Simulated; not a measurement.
# YCa3Pt4O12, r2SCAN: a self-consistent calculation at fixed positions

Program: an electronic-structure code (development build), plane waves with its own PAW datasets. The cell is a crystal's, with a point defect. It was generated, and needn't be a real material.

## Input

Lengths are in Å, energies in eV and positions fractional. Keys for the starting density, mixing and convergence are left out.

```yaml
crystal:
  lattice:
    - [6.221587, -0.008351, -0.028377]
    - [1.562022, -4.817402, -0.05223]
    - [0.033363, -0.066891, -7.403234]
  atoms:
    - { symbol: "Y", position: [0.144155, 0.500609, 0.721796] }
    - { symbol: Ca, position: [0.608231, 0.478904, 0.752655] }
    - { symbol: Ca, position: [0.360548, 0.552705, 0.24499] }
    - { symbol: Ca, position: [0.88442, 0.451957, 0.248879] }
    - { symbol: Pt, position: [0.976245, 0.030748, 0.972105] }
    - { symbol: Pt, position: [0.544034, 0.009328, 0.986985] }
    - { symbol: Pt, position: [0.989619, 0.02971, 0.533385] }
    - { symbol: Pt, position: [0.489797, 0.017115, 0.521624] }
    - { symbol: O, position: [0.489035, 0.155463, 0.756588] }
    - { symbol: O, position: [0.954915, 0.149263, 0.729864] }
    - { symbol: O, position: [0.020804, 0.848911, 0.257799] }
    - { symbol: O, position: [0.564565, 0.834467, 0.264903] }
    - { symbol: O, position: [0.309166, 0.743575, 0.934429] }
    - { symbol: O, position: [0.823841, 0.710837, 0.943618] }
    - { symbol: O, position: [0.188743, 0.222961, 0.453853] }
    - { symbol: O, position: [0.683289, 0.266574, 0.473045] }
    - { symbol: O, position: [0.218004, 0.218203, 0.065052] }
    - { symbol: O, position: [0.680966, 0.246882, 0.051029] }
    - { symbol: O, position: [0.30646, 0.765729, 0.51512] }
    - { symbol: O, position: [0.816316, 0.807793, 0.540069] }
kpoints:
  mp_grid: { grid: [3, 4, 3], shift: [0.0, 0.5, 0.5] }
magnetization:
  spin_polarized: false
scf:
  occupations: { method: gaussian, width: 0.016 }
  lower_state_search: "off"
hamiltonian:
  pseudopotentials: { kind: paw }
  xc: r2scan
basis:
  ecutwfc: 500
```

## Result

- Free energy: -66287.1288 eV per cell, -3314.3564 eV per atom (its zero depends on the PAW datasets)
- Energy extrapolated to zero smearing: -66287.1276 eV per cell
- Valence electrons: 185
- k-points at the start of the run: 18
- Spin: not polarised

Electrons near each atom are the smooth valence density's integral over a sphere (radii in Å: Y 1.40, Ca 1.40, Pt 1.40, O 0.95). The spheres may overlap, only waves up to 11 Å⁻¹ are summed, and the values aren't ionic charges.

| Atom | Electrons |
|---|---|
| Y 1 | 8.88 |
| Ca 2 | 8.97 |
| Ca 3 | 8.74 |
| Ca 4 | 8.61 |
| Pt 5 | 17.54 |
| Pt 6 | 18.05 |
| Pt 7 | 19.24 |
| Pt 8 | 17.88 |
| O 9 | 6.02 |
| O 10 | 6.38 |
| O 11 | 5.65 |
| O 12 | 5.67 |
| O 13 | 5.66 |
| O 14 | 5.74 |
| O 15 | 5.92 |
| O 16 | 5.79 |
| O 17 | 5.66 |
| O 18 | 5.99 |
| O 19 | 5.80 |
| O 20 | 5.91 |

Long-wave Fourier components of the smooth valence density, as its integral over the cell times exp(-iG·r), in electrons:

| h k l | d, Å | Re | Im |
|---|---|---|---|
| 0 0 1 | 7.402 | -3.14 | 9.49 |
| 1 0 0 | 5.916 | -0.18 | 5.86 |
| 0 1 0 | 4.815 | 41.6 | -8.42 |
| 1 0 1 | 4.628 | -3.59 | 6.38 |
| 1 0 -1 | 4.615 | -0.22 | 6.22 |
| 1 1 0 | 4.473 | 6.45 | 4.01 |
| 0 1 1 | 4.070 | 5.51 | 7.23 |
| 0 1 -1 | 4.003 | -10.4 | -6.53 |
| 1 1 1 | 3.862 | -5.56 | 7.61 |
| 1 1 -1 | 3.796 | 4.54 | 0.16 |
| 0 0 2 | 3.701 | 34.7 | -2.62 |
| 1 -1 0 | 3.271 | -1.97 | 7.87 |
| 1 0 2 | 3.142 | -1.84 | 1.50 |
| 1 0 -2 | 3.133 | 0.21 | 5.76 |

This state isn't known to be the ground state.
